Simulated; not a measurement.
# Hg8O4Cl3Sc, r2SCAN: a self-consistent calculation at fixed positions

Program: an electronic-structure code (development build), plane waves with its own PAW datasets. The cell is a crystal's, with a point defect. It was generated, and needn't be a real material.

## Input

Lengths are in Å, energies in eV and positions fractional. Keys for the starting density, mixing and convergence are left out.

```yaml
crystal:
  lattice:
    - [0.013099, 5.757812, 0.004501]
    - [2.096738, -2.869979, 5.575606]
    - [7.618299, 0.012682, -5.572807]
  atoms:
    - { symbol: Hg, position: [0.497085, 0.490564, 0.49061] }
    - { symbol: Hg, position: [0.005781, 0.494984, 0.992887] }
    - { symbol: Hg, position: [0.579363, 0.022772, 0.749012] }
    - { symbol: Hg, position: [0.402523, 0.974115, 0.224178] }
    - { symbol: Hg, position: [0.25084, 0.118753, 0.91276] }
    - { symbol: Hg, position: [0.145594, 0.914127, 0.603789] }
    - { symbol: Hg, position: [0.76582, 0.902738, 0.09453] }
    - { symbol: Hg, position: [0.853237, 0.100207, 0.374152] }
    - { symbol: O, position: [0.256947, 0.153582, 0.4556] }
    - { symbol: O, position: [0.088886, 0.828833, 0.054189] }
    - { symbol: O, position: [0.730209, 0.806527, 0.535972] }
    - { symbol: O, position: [0.887101, 0.138471, 0.929729] }
    - { symbol: Cl, position: [0.46466, 0.349199, 0.140324] }
    - { symbol: Cl, position: [0.09674, 0.601828, 0.344105] }
    - { symbol: Sc, position: [0.503735, 0.605333, 0.862315] }
    - { symbol: Cl, position: [0.890405, 0.384165, 0.655215] }
kpoints:
  mp_grid: { grid: [4, 3, 2], shift: [0.0, 0.5, 0.5] }
magnetization:
  spin_polarized: false
scf:
  occupations: { method: methfessel_paxton, width: 0.0118 }
  lower_state_search: "off"
hamiltonian:
  pseudopotentials: { kind: paw }
  xc: r2scan
basis:
  ecutwfc: 500
```

## Result

- Free energy: -118280.4502 eV per cell, -7392.5281 eV per atom (its zero depends on the PAW datasets)
- Energy extrapolated to zero smearing: -118280.4500 eV per cell
- Valence electrons: 216
- k-points at the start of the run: 12
- Spin: not polarised

Electrons near each atom are the smooth valence density's integral over a sphere (radii in Å: Hg 1.40, O 0.95, Cl 1.28, Sc 1.40). The spheres may overlap, only waves up to 11 Å⁻¹ are summed, and the values aren't ionic charges.

| Atom | Electrons |
|---|---|
| Hg 1 | 18.97 |
| Hg 2 | 18.79 |
| Hg 3 | 18.72 |
| Hg 4 | 18.70 |
| Hg 5 | 18.82 |
| Hg 6 | 18.62 |
| Hg 7 | 18.94 |
| Hg 8 | 18.63 |
| O 9 | 5.63 |
| O 10 | 5.72 |
| O 11 | 5.68 |
| O 12 | 5.65 |
| Cl 13 | 6.33 |
| Cl 14 | 6.21 |
| Sc 15 | 9.42 |
| Cl 16 | 6.21 |

Long-wave Fourier components of the smooth valence density, as its integral over the cell times exp(-iG·r), in electrons:

| h k l | d, Å | Re | Im |
|---|---|---|---|
| 0 0 1 | 9.095 | 9.19 | 0.06 |
| 0 1 0 | 5.744 | 47.4 | -2.54 |
| 0 1 -1 | 5.577 | -0.85 | 3.99 |
| 1 0 0 | 5.155 | -4.00 | -2.55 |
| 1 -1 0 | 5.139 | 2.35 | 0.37 |
| 1 -1 1 | 4.731 | -4.87 | 3.84 |
| 1 0 -1 | 4.728 | 5.81 | 2.23 |
| 0 0 2 | 4.547 | 28.4 | 2.20 |
| 0 1 1 | 4.358 | 5.74 | -3.24 |
| 1 0 1 | 4.276 | 18.0 | -5.02 |
| 1 -1 -1 | 4.256 | -23.3 | 3.19 |
| 0 1 -2 | 4.146 | -65.4 | 12.9 |
| 1 -1 2 | 3.635 | 21.2 | 1.47 |
| 1 0 -2 | 3.627 | 24.7 | -3.88 |

This state isn't known to be the ground state.
